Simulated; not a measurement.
# KH, PBE: a self-consistent calculation at fixed positions

Program: an electronic-structure code (development build), plane waves with its own PAW datasets. The cell is a known structure type with other elements put in, then strained and with its atoms displaced. It was generated, and needn't be a real material.

## Input

Lengths are in Å, energies in eV and positions fractional. Keys for the starting density, mixing and convergence are left out.

```yaml
crystal:
  lattice:
    - [0.080363, 2.808789, 2.769969]
    - [2.875509, 0.041543, 2.808789]
    - [2.916931, 2.889031, 0.000121]
  atoms:
    - { symbol: K, position: [0.979146, 0.98771, 0.033671] }
    - { symbol: H, position: [0.464972, 0.563597, 0.450657] }
kpoints:
  mp_grid: { grid: [6, 6, 5], shift: [0.5, 0.5, 0.5] }
magnetization:
  spin_polarized: false
scf:
  occupations: { method: fermi_dirac }
  lower_state_search: "off"
hamiltonian:
  pseudopotentials: { kind: paw }
  xc: pbe
basis:
  ecutwfc: 420
```

## Result

- Free energy: -1554.0079 eV per cell, -777.0040 eV per atom (its zero depends on the PAW datasets)
- Energy extrapolated to zero smearing: -1554.0079 eV per cell
- Valence electrons: 10
- k-points at the start of the run: 90
- Spin: not polarised

Electrons near each atom are the smooth valence density's integral over a sphere (radii in Å: K 1.40, H 0.66). The spheres may overlap, only waves up to 11 Å⁻¹ are summed, and the values aren't ionic charges.

| Atom | Electrons |
|---|---|
| K 1 | 7.84 |
| H 2 | 0.61 |

Long-wave Fourier components of the smooth valence density, as its integral over the cell times exp(-iG·r), in electrons:

| h k l | d, Å | Re | Im |
|---|---|---|---|
| 0 0 1 | 3.306 | 4.49 | -1.42 |
| 1 1 1 | 3.306 | 4.57 | -0.14 |
| 0 1 0 | 3.244 | 4.56 | 0.76 |
| 1 0 0 | 3.185 | 4.42 | 0.50 |
| 0 1 1 | 2.854 | 5.61 | -0.72 |
| 1 0 1 | 2.826 | 5.48 | 0.03 |
| 1 1 0 | 2.789 | 5.41 | 0.83 |
| 1 1 2 | 2.053 | 3.44 | -0.46 |
| 1 2 1 | 2.009 | 3.39 | 0.10 |
| 0 1 -1 | 1.999 | 3.16 | 0.54 |
| 1 0 -1 | 1.981 | 3.15 | 0.93 |
| 2 1 1 | 1.971 | 3.24 | 0.51 |
| 1 -1 0 | 1.966 | 3.19 | 0.41 |
| 1 2 2 | 1.741 | 1.83 | -0.31 |

This state isn't known to be the ground state.
